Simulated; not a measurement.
# Sc2Au2, a composed functional: a self-consistent calculation at fixed positions

Program: an electronic-structure code (development build), plane waves with its own PAW datasets. The cell is strained, with displaced atoms. It was generated, and needn't be a real material.

## Input

Lengths are in Å, energies in eV and positions fractional. Keys for the starting density, mixing and convergence are left out.

```yaml
crystal:
  lattice:
    - [6.78533, -0.012705, 0.016679]
    - [-0.006353, 3.374929, -0.001569]
    - [0.00834, -0.001569, 3.389457]
  atoms:
    - { symbol: Sc, position: [0.260502, 0.504102, 0.475107] }
    - { symbol: Sc, position: [0.736909, 0.467607, 0.582976] }
    - { symbol: Au, position: [0.954767, 0.088918, 0.01494] }
    - { symbol: Au, position: [0.485029, 0.020622, 0.900519] }
kpoints:
  mp_grid: { grid: [3, 5, 5], shift: [0.0, 0.0, 0.5] }
magnetization:
  spin_polarized: false
scf:
  occupations: { method: cold, width: 0.0485 }
  lower_state_search: "off"
hamiltonian:
  pseudopotentials: { kind: paw }
  xc: { exchange: { pbe: 0.56, b88: 0.44 }, correlation: lda }
basis:
  ecutwfc: 420
```

## Result

- Free energy: -30843.2118 eV per cell, -7710.8030 eV per atom (its zero depends on the PAW datasets)
- Energy extrapolated to zero smearing: -30843.2118 eV per cell
- Valence electrons: 60
- k-points at the start of the run: 38
- Spin: not polarised

Electrons near each atom are the smooth valence density's integral over a sphere (radii in Å: Sc 1.40, Au 1.40). The spheres may overlap, only waves up to 11 Å⁻¹ are summed, and the values aren't ionic charges.

| Atom | Electrons |
|---|---|
| Sc 1 | 9.57 |
| Sc 2 | 9.85 |
| Au 3 | 18.02 |
| Au 4 | 18.11 |

Long-wave Fourier components of the smooth valence density, as its integral over the cell times exp(-iG·r), in electrons:

| h k l | d, Å | Re | Im |
|---|---|---|---|
| 1 0 0 | 6.785 | -2.03 | 3.21 |
| 2 0 0 | 3.393 | 9.87 | 9.25 |
| 0 0 1 | 3.389 | 10.5 | 8.85 |
| 0 1 0 | 3.375 | 10.0 | -9.84 |
| 1 0 1 | 3.038 | -0.50 | -5.06 |
| 1 -1 0 | 3.026 | -4.22 | 6.26 |
| 1 0 -1 | 3.026 | 5.88 | 11.4 |
| 1 1 0 | 3.017 | 1.93 | -2.61 |
| 2 0 1 | 2.404 | 24.4 | 9.25 |
| 2 -1 0 | 2.397 | 22.8 | 10.4 |
| 0 1 -1 | 2.393 | 23.6 | -7.96 |
| 2 0 -1 | 2.392 | 24.3 | 3.50 |
| 0 1 1 | 2.390 | 25.2 | -2.14 |
| 2 1 0 | 2.388 | 28.0 | 1.66 |

This state isn't known to be the ground state.
